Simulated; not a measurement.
# Ag2Pd, a composed functional: a self-consistent calculation at fixed positions

Program: an electronic-structure code (development build), plane waves with its own PAW datasets. The cell is a known structure type with other elements put in, at an estimated volume. It was generated, and needn't be a real material.

## Input

Lengths are in Å, energies in eV and positions fractional. Keys for the starting density, mixing and convergence are left out.

```yaml
crystal:
  lattice:
    - [0.0, 3.50059051, 0.0]
    - [3.50059051, 0.0, 0.0]
    - [1.75029526, 1.75029526, -4.49091575]
  atoms:
    - { symbol: Ag, position: [0.333, 0.333, 0.334] }
    - { symbol: Ag, position: [0.667, 0.667, 0.666] }
    - { symbol: Pd, position: [0.0, 0.0, 0.0] }
kpoints:
  mp_grid: { grid: [6, 6, 4], shift: [0.0, 0.0, 0.5] }
magnetization:
  spin_polarized: false
scf:
  occupations: { method: fermi_dirac, width: 0.0163 }
  lower_state_search: "off"
hamiltonian:
  pseudopotentials: { kind: paw }
  xc: { exchange: pbe, correlation: lyp }
basis:
  ecutwfc: 420
```

## Result

- Free energy: -22144.9846 eV per cell, -7381.6615 eV per atom (its zero depends on the PAW datasets)
- Energy extrapolated to zero smearing: -22144.9837 eV per cell
- Valence electrons: 56
- k-points at the start of the run: 42
- Spin: not polarised

Electrons near each atom are the smooth valence density's integral over a sphere (radii in Å: Ag 1.40, Pd 1.40). The spheres may overlap, only waves up to 11 Å⁻¹ are summed, and the values aren't ionic charges.

| Atom | Electrons |
|---|---|
| Ag 1 | 18.04 |
| Ag 2 | 18.04 |
| Pd 3 | 17.13 |

Long-wave Fourier components of the smooth valence density, as its integral over the cell times exp(-iG·r), in electrons:

| h k l | d, Å | Re | Im |
|---|---|---|---|
| 0 0 1 | 4.491 | -1.04 | 0.00 |
| 0 1 0 | 3.262 | -0.90 | 0.00 |
| 0 1 1 | 3.262 | -0.90 | 0.00 |
| 1 0 0 | 3.262 | -0.90 | 0.00 |
| 1 0 1 | 3.262 | -0.90 | 0.00 |
| 1 1 1 | 2.475 | 31.2 | 0.00 |
| 1 -1 0 | 2.475 | 31.2 | 0.00 |
| 0 1 2 | 2.275 | 28.5 | 0.00 |
| 0 1 -1 | 2.275 | 28.5 | 0.00 |
| 1 0 2 | 2.275 | 28.5 | 0.00 |
| 1 0 -1 | 2.275 | 28.5 | 0.00 |
| 0 0 2 | 2.245 | -0.81 | 0.00 |
| 1 1 0 | 2.168 | -1.03 | 0.00 |
| 1 1 2 | 2.168 | -1.03 | 0.00 |

This state isn't known to be the ground state.
